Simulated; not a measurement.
# V, a composed functional: a self-consistent calculation at fixed positions

Program: an electronic-structure code (development build), plane waves with its own PAW datasets. The cell matches entry 9011601 of the Crystallography Open Database, at 1.000 times its volume per atom.

## Input

Lengths are in Å, energies in eV and positions fractional. Keys for the starting density, mixing and convergence are left out.

```yaml
crystal:
  lattice:
    - [-1.519986, 1.519986, 1.519986]
    - [1.519986, -1.519986, 1.519986]
    - [1.519986, 1.519986, -1.519986]
  atoms:
    - { symbol: V, position: [0.0, 0.0, 0.0] }
kpoints:
  mp_grid: { grid: [8, 8, 8], shift: [0.5, 0.5, 0.5] }
magnetization:
  spin_polarized: false
scf:
  occupations: { method: fermi_dirac }
  lower_state_search: "off"
hamiltonian:
  pseudopotentials: { kind: paw }
  xc: { exchange: r2scan, correlation: pbe }
basis:
  ecutwfc: 500
```

## Result

- Free energy: -2916.6863 eV per cell, -2916.6863 eV per atom (its zero depends on the PAW datasets)
- Energy extrapolated to zero smearing: -2916.6607 eV per cell
- Valence electrons: 13
- k-points at the start of the run: 26
- Spin: not polarised

Electrons near each atom are the smooth valence density's integral over a sphere (radii in Å: V 1.40). The spheres may overlap, only waves up to 11 Å⁻¹ are summed, and the values aren't ionic charges.

| Atom | Electrons |
|---|---|
| V 1 | 12.37 |

Long-wave Fourier components of the smooth valence density, as its integral over the cell times exp(-iG·r), in electrons:

| h k l | d, Å | Re | Im |
|---|---|---|---|
| 0 0 1 | 2.150 | 6.10 | 0.00 |
| 0 1 0 | 2.150 | 6.10 | 0.00 |
| 0 1 -1 | 2.150 | 6.10 | 0.00 |
| 1 0 0 | 2.150 | 6.10 | 0.00 |
| 1 0 -1 | 2.150 | 6.10 | 0.00 |
| 1 -1 0 | 2.150 | 6.10 | 0.00 |
| 1 1 -1 | 1.520 | 3.84 | 0.00 |
| 1 -1 1 | 1.520 | 3.84 | 0.00 |
| 1 -1 -1 | 1.520 | 3.84 | 0.00 |
| 0 1 1 | 1.241 | 2.47 | 0.00 |
| 0 1 -2 | 1.241 | 2.47 | 0.00 |
| 0 2 -1 | 1.241 | 2.47 | 0.00 |
| 1 0 1 | 1.241 | 2.47 | 0.00 |
| 1 1 0 | 1.241 | 2.47 | 0.00 |

This state isn't known to be the ground state.
